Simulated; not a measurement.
# Tb2Cd2, PBE: a self-consistent calculation at fixed positions

Program: an electronic-structure code (development build), plane waves with its own PAW datasets. The cell matches entry 1524580 of the Crystallography Open Database, at 1.002 times its volume per atom.

## Input

Lengths are in Å, energies in eV and positions fractional. Keys for the starting density, mixing and convergence are left out.

```yaml
crystal:
  lattice:
    - [3.73658416, 0.0, 0.0]
    - [0.0, 3.73658416, 0.0]
    - [0.0, 0.0, 7.47316832]
  atoms:
    - { symbol: Tb, position: [0.0, 0.0, 0.0], spin: 3.0 }
    - { symbol: Tb, position: [0.0, 0.0, 0.5], spin: 3.0 }
    - { symbol: Cd, position: [0.5, 0.5, 0.25] }
    - { symbol: Cd, position: [0.5, 0.5, 0.75] }
kpoints:
  mp_grid: { grid: [5, 5, 3], shift: [0.0, 0.0, 0.5] }
magnetization:
  spin_polarized: true
scf:
  occupations: { method: fermi_dirac, width: 0.1349 }
hamiltonian:
  pseudopotentials: { kind: paw }
  xc: pbe
basis:
  ecutwfc: 420
```

## Result

- Free energy: -36397.9749 eV per cell, -9099.4937 eV per atom (its zero depends on the PAW datasets)
- Energy extrapolated to zero smearing: -36397.5805 eV per cell
- Valence electrons: 78
- k-points at the start of the run: 38 (the crystal's symmetry wasn't imposed)
- Spin: collinear
- Total spin moment of the cell: about 12.2 μB

Electrons near each atom are the smooth valence density's integral over a sphere (radii in Å: Tb 1.40, Cd 1.40). The spheres may overlap, only waves up to 11 Å⁻¹ are summed, and the values aren't ionic charges. The spin moments are the program's own, from other spheres that don't overlap.

| Atom | Electrons | Spin moment, μB |
|---|---|---|
| Tb 1 | 16.74 | 5.89 |
| Tb 2 | 16.74 | 5.90 |
| Cd 3 | 18.84 | 0.02 |
| Cd 4 | 18.84 | 0.02 |

Long-wave Fourier components of the smooth valence density, as its integral over the cell times exp(-iG·r), in electrons:

| h k l | d, Å | Re | Im |
|---|---|---|---|
| 0 0 2 | 3.737 | -3.94 | 0.00 |
| 0 1 0 | 3.737 | -3.94 | 0.00 |
| 1 0 0 | 3.737 | -3.94 | 0.00 |
| 0 1 2 | 2.642 | 45.1 | 0.00 |
| 0 1 -2 | 2.642 | 45.1 | 0.00 |
| 1 0 2 | 2.642 | 45.1 | 0.00 |
| 1 0 -2 | 2.642 | 45.1 | 0.00 |
| 1 1 0 | 2.642 | 45.1 | 0.00 |
| 1 -1 0 | 2.642 | 45.2 | 0.00 |
| 1 1 2 | 2.157 | -3.00 | 0.00 |
| 1 1 -2 | 2.157 | -3.00 | 0.00 |
| 1 -1 2 | 2.157 | -3.00 | 0.00 |
| 1 -1 -2 | 2.157 | -3.00 | 0.00 |
| 0 0 4 | 1.868 | 30.8 | 0.00 |

A later search on this cell and these settings reached a state 2.6 meV per atom lower, so the state above isn't the ground state. An open f shell has many self-consistent states, and a run often ends in a higher one.
